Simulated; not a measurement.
# Si2Os2Nd, r2SCAN +U with spin-orbit coupling: a self-consistent calculation at fixed positions

Program: an electronic-structure code (development build), plane waves with its own PAW datasets. The cell is strained, with displaced atoms. It was generated, and needn't be a real material.

## Input

Lengths are in Å, energies in eV and positions fractional. Keys for the starting density, mixing and convergence are left out.

```yaml
crystal:
  lattice:
    - [0.041475, 4.103527, 0.023376]
    - [3.989529, 0.041475, -0.047554]
    - [2.071915, 2.04477, -4.785988]
  atoms:
    - { symbol: Si, position: [0.372198, 0.370327, 0.238549] }
    - { symbol: Si, position: [0.624233, 0.626161, 0.765134] }
    - { symbol: Os, position: [0.740832, 0.241112, 0.512855] }
    - { symbol: Os, position: [0.27933, 0.772048, 0.492241] }
    - { symbol: Nd, position: [0.988287, 0.987617, 0.004158] }
kpoints:
  mp_grid: { grid: [5, 5, 4], shift: [0.0, 0.0, 0.0] }
magnetization:
  noncollinear: true
  spin_orbit: true
scf:
  occupations: { method: fermi_dirac }
hamiltonian:
  pseudopotentials: { kind: paw_fr }
  xc: r2scan
  hubbard:
    projectors: all-electron-ortho-atomic
    sites: [{ species: Os, l: d, u: 1.64, j: 0.74 }]
basis:
  ecutwfc: 500
```

## Result

- Free energy: -31351.6959 eV per cell, -6270.3392 eV per atom (its zero depends on the PAW datasets)
- Energy extrapolated to zero smearing: -31351.5472 eV per cell
- Valence electrons: 54
- k-points at the start of the run: 51
- Spin: spinor wavefunctions, with every site's spin moment under 0.01 μB

Electrons near each atom are the smooth valence density's integral over a sphere (radii in Å: Si 1.40, Os 1.40, Nd 1.40). The spheres may overlap, only waves up to 11 Å⁻¹ are summed, and the values aren't ionic charges.

| Atom | Electrons |
|---|---|
| Si 1 | 4.41 |
| Si 2 | 4.40 |
| Os 3 | 15.31 |
| Os 4 | 15.33 |
| Nd 5 | 11.65 |

Eigenvalues of the Hubbard occupation matrices (spin and orbital together):

- Os 3 5d: 0.62 0.62 0.68 0.68 0.69 0.69 0.78 0.78 0.80 0.80
- Os 4 5d: 0.62 0.62 0.68 0.68 0.69 0.69 0.78 0.78 0.80 0.80

Long-wave Fourier components of the smooth valence density, as its integral over the cell times exp(-iG·r), in electrons:

| h k l | d, Å | Re | Im |
|---|---|---|---|
| 0 0 1 | 4.773 | -14.9 | 0.14 |
| 1 0 0 | 3.786 | 3.11 | 0.77 |
| 1 0 1 | 3.753 | 6.79 | 0.31 |
| 0 1 1 | 3.712 | 4.78 | 0.48 |
| 0 1 0 | 3.649 | 7.87 | 0.53 |
| 1 1 1 | 2.890 | -9.14 | 2.94 |
| 1 -1 0 | 2.830 | -9.32 | 0.36 |
| 1 0 -1 | 2.529 | 8.59 | 0.39 |
| 0 1 2 | 2.517 | 5.17 | 0.16 |
| 1 0 2 | 2.500 | 5.74 | 0.09 |
| 1 1 2 | 2.482 | 19.4 | -1.50 |
| 1 1 0 | 2.462 | 18.6 | -0.76 |
| 1 -1 -1 | 2.462 | 19.2 | 0.02 |
| 0 1 -1 | 2.459 | 3.11 | 0.58 |

A later search on this cell and these settings reached a state 458 meV per atom lower, so the state above isn't the ground state. An open f shell has many self-consistent states, and a run often ends in a higher one.
